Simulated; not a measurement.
# NiMg15O16, PBE: a self-consistent calculation at fixed positions

Program: an electronic-structure code (development build), plane waves with its own PAW datasets. The cell is a crystal's, with a point defect. It was generated, and needn't be a real material.

## Input

Lengths are in Å, energies in eV and positions fractional. Keys for the starting density, mixing and convergence are left out.

```yaml
crystal:
  lattice:
    - [-4.19830336, 4.19830336, 4.19830336]
    - [4.19830336, -4.19830336, 4.19830336]
    - [4.19830336, 4.19830336, -4.19830336]
  atoms:
    - { symbol: Ni, position: [0.0, 0.0, 0.0], spin: 2.0 }
    - { symbol: Mg, position: [0.0, 0.25, 0.75] }
    - { symbol: Mg, position: [0.0, 0.5, 0.5] }
    - { symbol: Mg, position: [0.0, 0.75, 0.25] }
    - { symbol: Mg, position: [0.25, 0.0, 0.75] }
    - { symbol: Mg, position: [0.25, 0.25, 0.5] }
    - { symbol: Mg, position: [0.25, 0.5, 0.25] }
    - { symbol: Mg, position: [0.25, 0.75, 0.0] }
    - { symbol: Mg, position: [0.5, 0.0, 0.5] }
    - { symbol: Mg, position: [0.5, 0.25, 0.25] }
    - { symbol: Mg, position: [0.5, 0.5, 0.0] }
    - { symbol: Mg, position: [0.5, 0.75, 0.75] }
    - { symbol: Mg, position: [0.75, 0.0, 0.25] }
    - { symbol: Mg, position: [0.75, 0.25, 0.0] }
    - { symbol: Mg, position: [0.75, 0.5, 0.75] }
    - { symbol: Mg, position: [0.75, 0.75, 0.5] }
    - { symbol: O, position: [0.5, 0.5, 0.5] }
    - { symbol: O, position: [0.5, 0.75, 0.25] }
    - { symbol: O, position: [0.5, 0.0, 0.0] }
    - { symbol: O, position: [0.5, 0.25, 0.75] }
    - { symbol: O, position: [0.75, 0.5, 0.25] }
    - { symbol: O, position: [0.739863092, 0.739863092, 0.0] }
    - { symbol: O, position: [0.739863092, 0.0, 0.739863092] }
    - { symbol: O, position: [0.75, 0.25, 0.5] }
    - { symbol: O, position: [0.0, 0.5, 0.0] }
    - { symbol: O, position: [0.0, 0.739863092, 0.739863092] }
    - { symbol: O, position: [0.0, 0.0, 0.5] }
    - { symbol: O, position: [0.0, 0.260136908, 0.260136908] }
    - { symbol: O, position: [0.25, 0.5, 0.75] }
    - { symbol: O, position: [0.25, 0.75, 0.5] }
    - { symbol: O, position: [0.260136908, 0.0, 0.260136908] }
    - { symbol: O, position: [0.260136908, 0.260136908, 0.0] }
kpoints:
  mp_grid: { grid: [3, 3, 3], shift: [0.5, 0.5, 0.5] }
magnetization:
  spin_polarized: true
scf:
  occupations: { method: fermi_dirac }
hamiltonian:
  pseudopotentials: { kind: paw }
  xc: pbe
basis:
  ecutwfc: 420
```

## Result

- Free energy: -43817.5566 eV per cell, -1369.2986 eV per atom (its zero depends on the PAW datasets)
- Energy extrapolated to zero smearing: -43817.5564 eV per cell
- Valence electrons: 264
- k-points at the start of the run: 4
- Spin: collinear

Electrons near each atom are the smooth valence density's integral over a sphere (radii in Å: Ni 1.38, Mg 1.40, O 0.95). The spheres may overlap, only waves up to 11 Å⁻¹ are summed, and the values aren't ionic charges. The spin moments are the program's own, from other spheres that don't overlap.

| Atom | Electrons | Spin moment, μB |
|---|---|---|
| Ni 1 | 17.42 | 1.54 |
| Mg 2 | 9.76 | 0.00 |
| Mg 3 | 9.94 | 0.00 |
| Mg 4 | 9.76 | 0.00 |
| Mg 5 | 9.76 | 0.00 |
| Mg 6 | 9.76 | 0.00 |
| Mg 7 | 9.76 | 0.00 |
| Mg 8 | 9.76 | 0.00 |
| Mg 9 | 9.94 | 0.00 |
| Mg 10 | 9.76 | 0.00 |
| Mg 11 | 9.94 | 0.00 |
| Mg 12 | 9.76 | 0.00 |
| Mg 13 | 9.76 | 0.00 |
| Mg 14 | 9.76 | 0.00 |
| Mg 15 | 9.76 | 0.00 |
| Mg 16 | 9.76 | 0.00 |
| O 17 | 5.80 | 0.00 |
| O 18 | 5.80 | 0.01 |
| O 19 | 5.80 | 0.00 |
| O 20 | 5.80 | 0.01 |
| O 21 | 5.80 | 0.01 |
| O 22 | 5.77 | 0.07 |
| O 23 | 5.77 | 0.07 |
| O 24 | 5.80 | 0.01 |
| O 25 | 5.80 | 0.00 |
| O 26 | 5.77 | 0.07 |
| O 27 | 5.80 | 0.00 |
| O 28 | 5.77 | 0.07 |
| O 29 | 5.80 | 0.01 |
| O 30 | 5.80 | 0.01 |
| O 31 | 5.77 | 0.07 |
| O 32 | 5.77 | 0.07 |

Long-wave Fourier components of the smooth valence density, as its integral over the cell times exp(-iG·r), in electrons:

| h k l | d, Å | Re | Im |
|---|---|---|---|
| 0 0 1 | 5.937 | 6.10 | 0.00 |
| 0 1 0 | 5.937 | 6.10 | 0.00 |
| 0 1 -1 | 5.937 | 6.10 | 0.00 |
| 1 0 0 | 5.937 | 6.10 | 0.00 |
| 1 0 -1 | 5.937 | 6.10 | 0.00 |
| 1 -1 0 | 5.937 | 6.10 | 0.00 |
| 1 1 -1 | 4.198 | 7.23 | 0.00 |
| 1 -1 1 | 4.198 | 7.23 | 0.00 |
| 1 -1 -1 | 4.198 | 7.23 | 0.00 |
| 0 1 1 | 3.428 | 5.61 | 0.00 |
| 0 1 -2 | 3.428 | 5.61 | 0.00 |
| 0 2 -1 | 3.428 | 5.61 | 0.00 |
| 1 0 1 | 3.428 | 5.61 | 0.00 |
| 1 0 -2 | 3.428 | 5.61 | 0.00 |

This state isn't known to be the ground state.
